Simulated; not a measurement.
# K3Au3Sb2, a composed functional: a self-consistent calculation at fixed positions

Program: an electronic-structure code (development build), plane waves with its own PAW datasets. The cell is disordered. It was generated, and needn't be a real material.

## Input

Lengths are in Å, energies in eV and positions fractional. Keys for the starting density, mixing and convergence are left out.

```yaml
crystal:
  lattice:
    - [7.105968, -0.79212, 0.501604]
    - [1.736323, 6.770172, 0.369455]
    - [0.997322, 1.843704, 5.577451]
  atoms:
    - { symbol: K, position: [0.516437, 0.234905, 0.966655] }
    - { symbol: Au, position: [0.212595, 0.603927, 0.079436] }
    - { symbol: Au, position: [0.178098, 0.05088, 0.818099] }
    - { symbol: Au, position: [0.384156, 0.616735, 0.473062] }
    - { symbol: Sb, position: [0.534566, 0.944994, 0.554706] }
    - { symbol: Sb, position: [0.911369, 0.375227, 0.55947] }
    - { symbol: K, position: [0.005266, 0.954935, 0.401708] }
    - { symbol: K, position: [0.754064, 0.650809, 0.029258] }
kpoints:
  mp_grid: { grid: [3, 3, 4], shift: [0.5, 0.5, 0.0] }
magnetization:
  spin_polarized: false
scf:
  occupations: { method: fermi_dirac, width: 0.0185 }
  lower_state_search: "off"
hamiltonian:
  pseudopotentials: { kind: paw }
  xc: { exchange: r2scan, correlation: pbe }
basis:
  ecutwfc: 500
```

## Result

- Free energy: -57109.9437 eV per cell, -7138.7430 eV per atom (its zero depends on the PAW datasets)
- Energy extrapolated to zero smearing: -57109.9418 eV per cell
- Valence electrons: 114
- k-points at the start of the run: 19
- Spin: not polarised

Electrons near each atom are the smooth valence density's integral over a sphere (radii in Å: K 1.40, Au 1.40, Sb 1.40). The spheres may overlap, only waves up to 11 Å⁻¹ are summed, and the values aren't ionic charges.

| Atom | Electrons |
|---|---|
| K 1 | 7.86 |
| Au 2 | 17.68 |
| Au 3 | 17.74 |
| Au 4 | 17.70 |
| Sb 5 | 13.01 |
| Sb 6 | 12.96 |
| K 7 | 7.86 |
| K 8 | 7.85 |

Long-wave Fourier components of the smooth valence density, as its integral over the cell times exp(-iG·r), in electrons:

| h k l | d, Å | Re | Im |
|---|---|---|---|
| 1 0 0 | 7.008 | -2.77 | -25.6 |
| 0 1 0 | 6.427 | -3.37 | 12.3 |
| 0 0 1 | 5.419 | -10.4 | 9.11 |
| 0 1 1 | 5.211 | 11.6 | 16.9 |
| 1 1 0 | 4.918 | 10.5 | -9.98 |
| 1 1 1 | 4.674 | 18.1 | 8.24 |
| 1 0 1 | 4.651 | 8.46 | -8.77 |
| 1 -1 0 | 4.574 | -10.4 | 10.2 |
| 1 0 -1 | 3.997 | 5.28 | -9.82 |
| 1 -1 -1 | 3.818 | -2.49 | -28.1 |
| 0 1 -1 | 3.542 | -17.4 | -18.7 |
| 2 0 0 | 3.504 | 0.61 | 0.31 |
| 0 2 1 | 3.370 | -17.8 | -18.2 |
| 1 2 1 | 3.266 | 27.2 | -28.3 |

This state isn't known to be the ground state.
